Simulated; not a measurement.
# SiNCOH7, a composed functional: a self-consistent calculation at fixed positions

Program: an electronic-structure code (development build), plane waves with its own PAW datasets. The system is an isolated atom, molecule or cluster in a periodic box.

## Input

Lengths are in Å, energies in eV and positions fractional. Keys for the starting density, mixing and convergence are left out.

```yaml
crystal:
  lattice:
    - [10.822763, 0.0, 0.0]
    - [0.0, 13.610343, 0.0]
    - [0.0, 0.0, 11.530789]
  atoms:
    - { symbol: Si, position: [0.471026056, 0.592692691, 0.513919431], spin: 0.25 }
    - { symbol: "N", position: [0.476270122, 0.480622694, 0.427138026], spin: 0.25 }
    - { symbol: C, position: [0.48404952, 0.396213835, 0.499869562], spin: 0.25 }
    - { symbol: O, position: [0.609683471, 0.38893259, 0.543494112], spin: 0.25 }
    - { symbol: H, position: [0.433173446, 0.671450938, 0.453273959] }
    - { symbol: H, position: [0.594489842, 0.608495099, 0.558028551] }
    - { symbol: H, position: [0.391926923, 0.574704495, 0.61353062] }
    - { symbol: H, position: [0.390316529, 0.480317136, 0.385356347] }
    - { symbol: H, position: [0.424818796, 0.400821609, 0.567565786] }
    - { symbol: H, position: [0.462740181, 0.328549062, 0.445645139] }
    - { symbol: H, position: [0.599812675, 0.34993099, 0.614643653] }
kpoints:
  mp_grid: { grid: [1, 1, 1], shift: [0.0, 0.0, 0.0] }
magnetization:
  spin_polarized: true
scf:
  occupations: { method: gaussian, width: 0.1087 }
hamiltonian:
  pseudopotentials: { kind: paw }
  xc: { exchange: r2scan, correlation: pbesol }
basis:
  ecutwfc: 500
total_charge: 1
```

## Result

- Free energy: -1955.1281 eV per cell, -177.7389 eV per atom (its zero depends on the PAW datasets)
- Energy extrapolated to zero smearing: -1955.1281 eV per cell
- Valence electrons: 25
- k-points at the start of the run: 1
- Spin: collinear
- Total spin moment of the cell: about 1.0 μB

Electrons near each atom are the smooth valence density's integral over a sphere (radii in Å: Si 1.40, N 1.02, C 1.06, O 0.95, H 0.66). The spheres may overlap, only waves up to 11 Å⁻¹ are summed, and the values aren't ionic charges. The spin moments are the program's own, from other spheres that don't overlap.

| Atom | Electrons | Spin moment, μB |
|---|---|---|
| Si 1 | 4.40 | 0.00 |
| N 2 | 5.26 | 0.18 |
| C 3 | 4.90 | 0.00 |
| O 4 | 5.90 | 0.06 |
| H 5 | 0.82 | 0.00 |
| H 6 | 0.75 | 0.00 |
| H 7 | 0.74 | 0.04 |
| H 8 | 0.90 | 0.00 |
| H 9 | 0.96 | 0.04 |
| H 10 | 0.81 | 0.04 |
| H 11 | 1.01 | 0.00 |

Long-wave Fourier components of the smooth valence density, as its integral over the cell times exp(-iG·r), in electrons:

| h k l | d, Å | Re | Im |
|---|---|---|---|
| 0 1 0 | 13.610 | -19.9 | -4.90 |
| 0 0 1 | 11.531 | -22.6 | 0.51 |
| 1 0 0 | 10.823 | -21.6 | 1.09 |
| 0 1 1 | 8.798 | 18.5 | 4.59 |
| 0 1 -1 | 8.798 | 17.3 | 4.63 |
| 1 1 0 | 8.471 | 19.8 | 3.50 |
| 1 -1 0 | 8.471 | 14.6 | -4.60 |
| 1 0 1 | 7.891 | 17.9 | -1.18 |
| 1 0 -1 | 7.891 | 21.2 | -1.26 |
| 1 1 1 | 6.827 | -17.0 | -2.63 |
| 1 1 -1 | 6.827 | -18.7 | -3.57 |
| 1 -1 1 | 6.827 | -11.5 | 3.30 |
| 1 -1 -1 | 6.827 | -14.8 | 5.75 |
| 0 2 0 | 6.805 | 8.17 | 7.33 |

This state isn't known to be the ground state.
